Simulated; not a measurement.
# Cd4Sb4S4, a composed functional: a self-consistent calculation at fixed positions

Program: an electronic-structure code (development build), plane waves with its own PAW datasets. The cell is a known structure type with other elements put in, at an estimated volume. It was generated, and needn't be a real material.

## Input

Lengths are in Å, energies in eV and positions fractional. Keys for the starting density, mixing and convergence are left out.

```yaml
crystal:
  lattice:
    - [6.557269, 0.0, 0.0]
    - [0.0, 6.557269, 0.0]
    - [0.0, 0.0, 6.557269]
  atoms:
    - { symbol: Cd, position: [0.2539, 0.7461, 0.2461] }
    - { symbol: Cd, position: [0.2461, 0.2539, 0.7461] }
    - { symbol: Cd, position: [0.7539, 0.7539, 0.7539] }
    - { symbol: Cd, position: [0.7461, 0.2461, 0.2539] }
    - { symbol: Sb, position: [0.12677, 0.12677, 0.12677] }
    - { symbol: Sb, position: [0.37323, 0.87323, 0.62677] }
    - { symbol: Sb, position: [0.62677, 0.37323, 0.87323] }
    - { symbol: Sb, position: [0.87323, 0.62677, 0.37323] }
    - { symbol: S, position: [0.63232, 0.86768, 0.13232] }
    - { symbol: S, position: [0.86768, 0.13232, 0.63232] }
    - { symbol: S, position: [0.13232, 0.63232, 0.86768] }
    - { symbol: S, position: [0.36768, 0.36768, 0.36768] }
kpoints:
  mp_grid: { grid: [3, 3, 3], shift: [0.0, 0.0, 0.0] }
magnetization:
  spin_polarized: false
scf:
  occupations: { method: fermi_dirac }
  lower_state_search: "off"
hamiltonian:
  pseudopotentials: { kind: paw }
  xc: { exchange: { rpbe: 0.49, rpw86: 0.51 }, correlation: pbe }
basis:
  ecutwfc: 420
```

## Result

- Free energy: -62830.8077 eV per cell, -5235.9006 eV per atom (its zero depends on the PAW datasets)
- Energy extrapolated to zero smearing: -62830.6676 eV per cell
- Valence electrons: 164
- k-points at the start of the run: 4
- Spin: not polarised

Electrons near each atom are the smooth valence density's integral over a sphere (radii in Å: Cd 1.40, Sb 1.40, S 1.32). The spheres may overlap, only waves up to 11 Å⁻¹ are summed, and the values aren't ionic charges.

| Atom | Electrons |
|---|---|
| Cd 1 | 18.86 |
| Cd 2 | 18.86 |
| Cd 3 | 18.86 |
| Cd 4 | 18.86 |
| Sb 5 | 13.06 |
| Sb 6 | 13.06 |
| Sb 7 | 13.06 |
| Sb 8 | 13.06 |
| S 9 | 5.21 |
| S 10 | 5.21 |
| S 11 | 5.21 |
| S 12 | 5.21 |

Long-wave Fourier components of the smooth valence density, as its integral over the cell times exp(-iG·r), in electrons:

| h k l | d, Å | Re | Im |
|---|---|---|---|
| 0 1 1 | 4.637 | 0.00 | -13.2 |
| 0 1 -1 | 4.637 | 0.00 | -13.2 |
| 1 0 1 | 4.637 | 0.00 | -13.2 |
| 1 0 -1 | 4.637 | 0.00 | 13.2 |
| 1 1 0 | 4.637 | 0.00 | -13.2 |
| 1 -1 0 | 4.637 | 0.00 | -13.2 |
| 1 1 1 | 3.786 | 9.81 | -40.3 |
| 1 1 -1 | 3.786 | 9.81 | 40.3 |
| 1 -1 1 | 3.786 | 9.81 | 40.3 |
| 1 -1 -1 | 3.786 | 9.81 | -40.3 |
| 0 0 2 | 3.279 | -58.8 | 0.00 |
| 0 2 0 | 3.279 | -58.8 | 0.00 |
| 2 0 0 | 3.279 | -58.8 | 0.00 |
| 0 1 2 | 2.933 | 0.00 | -31.0 |

This state isn't known to be the ground state.
